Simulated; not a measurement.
# RbNbO3, r2SCAN +U: a self-consistent calculation at fixed positions

Program: an electronic-structure code (development build), plane waves with its own PAW datasets. The cell matches entry 1568981 of the Crystallography Open Database, at 1.036 times its volume per atom.

## Input

Lengths are in Å, energies in eV and positions fractional. Keys for the starting density, mixing and convergence are left out.

```yaml
crystal:
  lattice:
    - [-4.0382028, 0.0, 0.0]
    - [0.0, -2.94519734, 2.96626084]
    - [0.0, 2.94519734, 2.96626084]
  atoms:
    - { symbol: Rb, position: [0.0, 0.0, 0.0] }
    - { symbol: Nb, position: [0.5, 0.5206, 0.5206] }
    - { symbol: O, position: [0.0, 0.4644, 0.4644] }
    - { symbol: O, position: [0.5, 0.9632, 0.4906] }
    - { symbol: O, position: [0.5, 0.4906, 0.9632] }
kpoints:
  mp_grid: { grid: [5, 4, 4], shift: [0.5, 0.5, 0.5] }
magnetization:
  spin_polarized: false
scf:
  occupations: { method: fermi_dirac, width: 0.0388 }
  lower_state_search: "off"
hamiltonian:
  pseudopotentials: { kind: paw }
  xc: r2scan
  hubbard:
    projectors: all-electron-ortho-atomic
    sites: [{ species: Nb, l: d, u: 4.69, j: 0.43 }]
basis:
  ecutwfc: 500
```

## Result

- Free energy: -9548.5644 eV per cell, -1909.7129 eV per atom (its zero depends on the PAW datasets)
- Energy extrapolated to zero smearing: -9548.5644 eV per cell
- Valence electrons: 40
- k-points at the start of the run: 18
- Spin: not polarised

Electrons near each atom are the smooth valence density's integral over a sphere (radii in Å: Rb 1.40, Nb 1.40, O 0.95). The spheres may overlap, only waves up to 11 Å⁻¹ are summed, and the values aren't ionic charges.

| Atom | Electrons |
|---|---|
| Rb 1 | 7.56 |
| Nb 2 | 11.78 |
| O 3 | 5.76 |
| O 4 | 5.78 |
| O 5 | 5.78 |

Eigenvalues of the Hubbard occupation matrices (for one spin):

- Nb 2 4d: 0.26 0.27 0.27 0.33 0.34

Long-wave Fourier components of the smooth valence density, as its integral over the cell times exp(-iG·r), in electrons:

| h k l | d, Å | Re | Im |
|---|---|---|---|
| 0 0 1 | 4.180 | -8.00 | 0.89 |
| 0 1 0 | 4.180 | -8.00 | 0.89 |
| 1 0 0 | 4.038 | -7.91 | 0.00 |
| 0 1 1 | 2.966 | 5.78 | -2.39 |
| 0 1 -1 | 2.945 | 6.11 | 0.00 |
| 1 0 1 | 2.904 | 6.00 | -2.62 |
| 1 0 -1 | 2.904 | 6.00 | 2.62 |
| 1 1 0 | 2.904 | 6.00 | -2.62 |
| 1 -1 0 | 2.904 | 6.00 | 2.62 |
| 1 1 1 | 2.391 | 8.72 | 5.17 |
| 1 -1 -1 | 2.391 | 8.72 | -5.17 |
| 1 1 -1 | 2.380 | 9.09 | 0.00 |
| 1 -1 1 | 2.380 | 9.09 | 0.00 |
| 0 0 2 | 2.090 | 15.0 | 2.26 |

This state isn't known to be the ground state.
